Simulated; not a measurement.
# Hg3SnO, PBE: a self-consistent calculation at fixed positions

Program: an electronic-structure code (development build), plane waves with its own PAW datasets. The cell is a known structure type with other elements put in, at an estimated volume. It was generated, and needn't be a real material.

## Input

Lengths are in Å, energies in eV and positions fractional. Keys for the starting density, mixing and convergence are left out.

```yaml
crystal:
  lattice:
    - [4.964035, 0.0, 0.0]
    - [0.0, 4.964035, 0.0]
    - [0.0, 0.0, 4.964035]
  atoms:
    - { symbol: Hg, position: [0.5, 0.0, 0.0] }
    - { symbol: Hg, position: [0.0, 0.5, 0.0] }
    - { symbol: Hg, position: [0.0, 0.0, 0.5] }
    - { symbol: Sn, position: [0.5, 0.5, 0.5] }
    - { symbol: O, position: [0.0, 0.0, 0.0] }
kpoints:
  mp_grid: { grid: [4, 4, 4], shift: [0.5, 0.5, 0.5] }
magnetization:
  spin_polarized: false
scf:
  occupations: { method: fermi_dirac }
  lower_state_search: "off"
hamiltonian:
  pseudopotentials: { kind: paw }
  xc: pbe
basis:
  ecutwfc: 420
```

## Result

- Free energy: -48028.1739 eV per cell, -9605.6348 eV per atom (its zero depends on the PAW datasets)
- Energy extrapolated to zero smearing: -48028.1027 eV per cell
- Valence electrons: 80
- k-points at the start of the run: 4
- Spin: not polarised

Electrons near each atom are the smooth valence density's integral over a sphere (radii in Å: Hg 1.40, Sn 1.40, O 0.95). The spheres may overlap, only waves up to 11 Å⁻¹ are summed, and the values aren't ionic charges.

| Atom | Electrons |
|---|---|
| Hg 1 | 18.43 |
| Hg 2 | 18.43 |
| Hg 3 | 18.43 |
| Sn 4 | 11.95 |
| O 5 | 5.42 |

Long-wave Fourier components of the smooth valence density, as its integral over the cell times exp(-iG·r), in electrons:

| h k l | d, Å | Re | Im |
|---|---|---|---|
| 0 0 1 | 4.964 | 11.0 | 0.00 |
| 0 1 0 | 4.964 | 11.0 | 0.00 |
| 1 0 0 | 4.964 | 11.0 | 0.00 |
| 0 1 1 | 3.510 | -0.08 | 0.00 |
| 0 1 -1 | 3.510 | -0.08 | 0.00 |
| 1 0 1 | 3.510 | -0.08 | 0.00 |
| 1 0 -1 | 3.510 | -0.08 | 0.00 |
| 1 1 0 | 3.510 | -0.08 | 0.00 |
| 1 -1 0 | 3.510 | -0.08 | 0.00 |
| 1 1 1 | 2.866 | -39.5 | 0.00 |
| 1 1 -1 | 2.866 | -39.5 | 0.00 |
| 1 -1 1 | 2.866 | -39.5 | 0.00 |
| 1 -1 -1 | 2.866 | -39.5 | 0.00 |
| 0 0 2 | 2.482 | 41.8 | 0.00 |

This state isn't known to be the ground state.
